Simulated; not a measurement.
# ZnGe2K4, PBE: a self-consistent calculation at fixed positions

Program: an electronic-structure code (development build), plane waves with its own PAW datasets. The cell is a known structure type with other elements put in, then strained and with its atoms displaced. It was generated, and needn't be a real material.

## Input

Lengths are in Å, energies in eV and positions fractional. Keys for the starting density, mixing and convergence are left out.

```yaml
crystal:
  lattice:
    - [5.672113, 0.023321, 0.009086]
    - [-2.81586, 4.894741, 0.001665]
    - [0.000493, -3.25992, 8.590136]
  atoms:
    - { symbol: Zn, position: [0.945241, 0.018055, 0.036449] }
    - { symbol: Ge, position: [0.058897, 0.112475, 0.261106] }
    - { symbol: Ge, position: [0.92818, 0.810846, 0.737273] }
    - { symbol: K, position: [0.350676, 0.739131, 0.159125] }
    - { symbol: K, position: [0.632031, 0.233166, 0.803986] }
    - { symbol: K, position: [0.206015, 0.403408, 0.624509] }
    - { symbol: K, position: [0.824589, 0.55531, 0.373072] }
kpoints:
  mp_grid: { grid: [4, 4, 2], shift: [0.5, 0.0, 0.5] }
magnetization:
  spin_polarized: false
scf:
  occupations: { method: fermi_dirac }
  lower_state_search: "off"
hamiltonian:
  pseudopotentials: { kind: paw }
  xc: pbe
basis:
  ecutwfc: 420
```

## Result

- Free energy: -18058.5555 eV per cell, -2579.7936 eV per atom (its zero depends on the PAW datasets)
- Energy extrapolated to zero smearing: -18058.4613 eV per cell
- Valence electrons: 76
- k-points at the start of the run: 16
- Spin: not polarised

Electrons near each atom are the smooth valence density's integral over a sphere (radii in Å: Zn 1.40, Ge 1.40, K 1.40). The spheres may overlap, only waves up to 11 Å⁻¹ are summed, and the values aren't ionic charges.

| Atom | Electrons |
|---|---|
| Zn 1 | 11.62 |
| Ge 2 | 13.21 |
| Ge 3 | 12.75 |
| K 4 | 7.86 |
| K 5 | 7.86 |
| K 6 | 7.87 |
| K 7 | 7.88 |

Long-wave Fourier components of the smooth valence density, as its integral over the cell times exp(-iG·r), in electrons:

| h k l | d, Å | Re | Im |
|---|---|---|---|
| 0 0 1 | 8.594 | 4.76 | -1.88 |
| 1 0 0 | 4.844 | 28.1 | 3.42 |
| 0 1 -1 | 4.817 | 20.1 | 6.35 |
| 1 -1 0 | 4.806 | 20.2 | 0.48 |
| 1 0 -1 | 4.597 | 9.60 | 6.74 |
| 0 1 0 | 4.589 | 11.9 | 0.61 |
| 1 -1 1 | 4.577 | 12.8 | 2.72 |
| 0 0 2 | 4.297 | -21.9 | -6.46 |
| 1 0 1 | 3.923 | -7.74 | -1.88 |
| 0 1 -2 | 3.899 | -10.2 | 1.73 |
| 1 -1 -1 | 3.895 | -8.52 | 8.56 |
| 0 1 1 | 3.559 | 12.2 | -3.90 |
| 1 0 -2 | 3.555 | 7.89 | 2.77 |
| 1 -1 2 | 3.552 | 12.0 | 3.52 |

This state isn't known to be the ground state.
